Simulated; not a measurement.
# Cr2O8V2, a composed functional: a self-consistent calculation at fixed positions

Program: an electronic-structure code (development build), plane waves with its own PAW datasets. The cell is strained, with displaced atoms. It was generated, and needn't be a real material.

## Input

Lengths are in Å, energies in eV and positions fractional. Keys for the starting density, mixing and convergence are left out.

```yaml
crystal:
  lattice:
    - [2.63784822, 3.98920179, -0.03606553]
    - [2.85495106, -4.13647623, -0.05249886]
    - [0.09506993, -0.01196662, -6.05765388]
  atoms:
    - { symbol: Cr, position: [0.99856902, 0.99855608, 0.99778756] }
    - { symbol: Cr, position: [0.00065954, 0.00121743, 0.50068225] }
    - { symbol: O, position: [0.23934922, 0.75683994, 0.97894894] }
    - { symbol: O, position: [0.76350606, 0.2410687, 0.47015923] }
    - { symbol: O, position: [0.7551195, 0.24093569, 0.02422849] }
    - { symbol: O, position: [0.24323925, 0.76016245, 0.52523718] }
    - { symbol: O, position: [0.72595418, 0.7778188, 0.74895425] }
    - { symbol: O, position: [0.27218775, 0.2232779, 0.24879103] }
    - { symbol: O, position: [0.77531342, 0.72556508, 0.25077092] }
    - { symbol: O, position: [0.22308497, 0.27327456, 0.74905092] }
    - { symbol: V, position: [0.35008176, 0.64305321, 0.749864] }
    - { symbol: V, position: [0.64537768, 0.35357105, 0.25236298] }
kpoints:
  mp_grid: { grid: [4, 4, 3], shift: [0.0, 0.5, 0.5] }
magnetization:
  spin_polarized: false
scf:
  occupations: { method: fermi_dirac }
  lower_state_search: "off"
hamiltonian:
  pseudopotentials: { kind: paw }
  xc: { exchange: slater, correlation: pbe }
basis:
  ecutwfc: 420
```

## Result

- Free energy: -16649.5133 eV per cell, -1387.4594 eV per atom (its zero depends on the PAW datasets)
- Energy extrapolated to zero smearing: -16649.2947 eV per cell
- Valence electrons: 102
- k-points at the start of the run: 24
- Spin: not polarised

Electrons near each atom are the smooth valence density's integral over a sphere (radii in Å: Cr 1.40, O 0.95, V 1.40). The spheres may overlap, only waves up to 11 Å⁻¹ are summed, and the values aren't ionic charges.

| Atom | Electrons |
|---|---|
| Cr 1 | 13.81 |
| Cr 2 | 13.88 |
| O 3 | 5.67 |
| O 4 | 5.74 |
| O 5 | 5.68 |
| O 6 | 5.71 |
| O 7 | 5.74 |
| O 8 | 5.75 |
| O 9 | 5.67 |
| O 10 | 5.68 |
| V 11 | 15.43 |
| V 12 | 15.56 |

Long-wave Fourier components of the smooth valence density, as the integral over the cell of the density times exp(-iG·r), in electrons:

| h k l | d, Å | Re | Im |
|---|---|---|---|
| 0 0 1 | 6.055 | -0.17 | -0.06 |
| 0 1 0 | 4.662 | 11.5 | -0.12 |
| 1 0 0 | 4.436 | 11.6 | -0.12 |
| 1 -1 0 | 4.059 | 15.4 | 0.19 |
| 0 1 1 | 3.746 | -17.8 | 0.30 |
| 0 1 -1 | 3.644 | 17.5 | 0.11 |
| 1 0 1 | 3.620 | 17.7 | 0.37 |
| 1 0 -1 | 3.538 | -17.6 | -0.35 |
| 1 -1 -1 | 3.376 | 22.4 | -0.51 |
| 1 -1 1 | 3.367 | -22.5 | 0.11 |
| 0 0 2 | 3.028 | 1.08 | 0.34 |
| 1 1 0 | 2.742 | 32.6 | 0.34 |
| 0 1 2 | 2.573 | 26.8 | 0.23 |
| 1 0 2 | 2.529 | 25.0 | 0.20 |

This state isn't known to be the ground state. Spin polarisation was switched off, and a magnetic state may lie much lower.
